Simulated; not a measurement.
# SmB6, a composed functional: a self-consistent calculation at fixed positions

Program: an electronic-structure code (development build), plane waves with its own PAW datasets. The cell is disordered. It was generated, and needn't be a real material.

## Input

Lengths are in Å, energies in eV and positions fractional. Keys for the starting density, mixing and convergence are left out.

```yaml
crystal:
  lattice:
    - [4.38652, 0.060052, 0.651141]
    - [-1.07504, 4.043462, -0.243053]
    - [-0.575979, 0.492413, 4.11318]
  atoms:
    - { symbol: Sm, position: [0.380458, 0.967032, 0.760059] }
    - { symbol: B, position: [0.814069, 0.684805, 0.598714] }
    - { symbol: B, position: [0.839705, 0.806376, 0.072016] }
    - { symbol: B, position: [0.728209, 0.242651, 0.213362] }
    - { symbol: B, position: [0.44091, 0.519582, 0.380712] }
    - { symbol: B, position: [0.149218, 0.37853, 0.061789] }
    - { symbol: B, position: [0.96097, 0.298976, 0.647932] }
kpoints:
  mp_grid: { grid: [4, 5, 4], shift: [0.5, 0.0, 0.5] }
magnetization:
  spin_polarized: false
scf:
  occupations: { method: gaussian, width: 0.0302 }
  lower_state_search: "off"
hamiltonian:
  pseudopotentials: { kind: paw }
  xc: { exchange: { b88: 0.14, rpw86: 0.86 }, correlation: pbesol }
basis:
  ecutwfc: 420
```

## Result

- Free energy: -9255.5526 eV per cell, -1322.2218 eV per atom (its zero depends on the PAW datasets)
- Energy extrapolated to zero smearing: -9255.5501 eV per cell
- Valence electrons: 34
- k-points at the start of the run: 40
- Spin: not polarised

Electrons near each atom are the smooth valence density's integral over a sphere (radii in Å: Sm 1.40, B 1.15). The spheres may overlap, only waves up to 11 Å⁻¹ are summed, and the values aren't ionic charges.

| Atom | Electrons |
|---|---|
| Sm 1 | 13.99 |
| B 2 | 2.75 |
| B 3 | 2.53 |
| B 4 | 2.68 |
| B 5 | 2.76 |
| B 6 | 2.75 |
| B 7 | 2.70 |

Long-wave Fourier components of the smooth valence density, as the integral over the cell of the density times exp(-iG·r), in electrons:

| h k l | d, Å | Re | Im |
|---|---|---|---|
| 1 0 0 | 4.293 | -5.50 | -4.15 |
| 0 0 1 | 4.162 | 0.52 | 9.12 |
| 0 1 0 | 4.040 | 6.87 | 1.01 |
| 1 -1 0 | 3.398 | -6.47 | -2.92 |
| 0 1 1 | 3.051 | -0.70 | 8.68 |
| 1 0 1 | 3.040 | 6.68 | -5.52 |
| 1 0 -1 | 2.939 | -5.15 | 3.52 |
| 0 1 -1 | 2.767 | 3.88 | -8.33 |
| 1 -1 -1 | 2.707 | -4.89 | 6.99 |
| 1 1 0 | 2.631 | -5.07 | -5.66 |
| 1 -1 1 | 2.564 | 3.50 | -5.94 |
| 1 1 1 | 2.313 | 5.34 | -4.27 |
| 2 0 0 | 2.146 | 0.06 | 6.46 |
| 1 1 -1 | 2.144 | -6.50 | 4.83 |

This state isn't known to be the ground state. Spin polarisation was switched off, and a magnetic state may lie much lower.
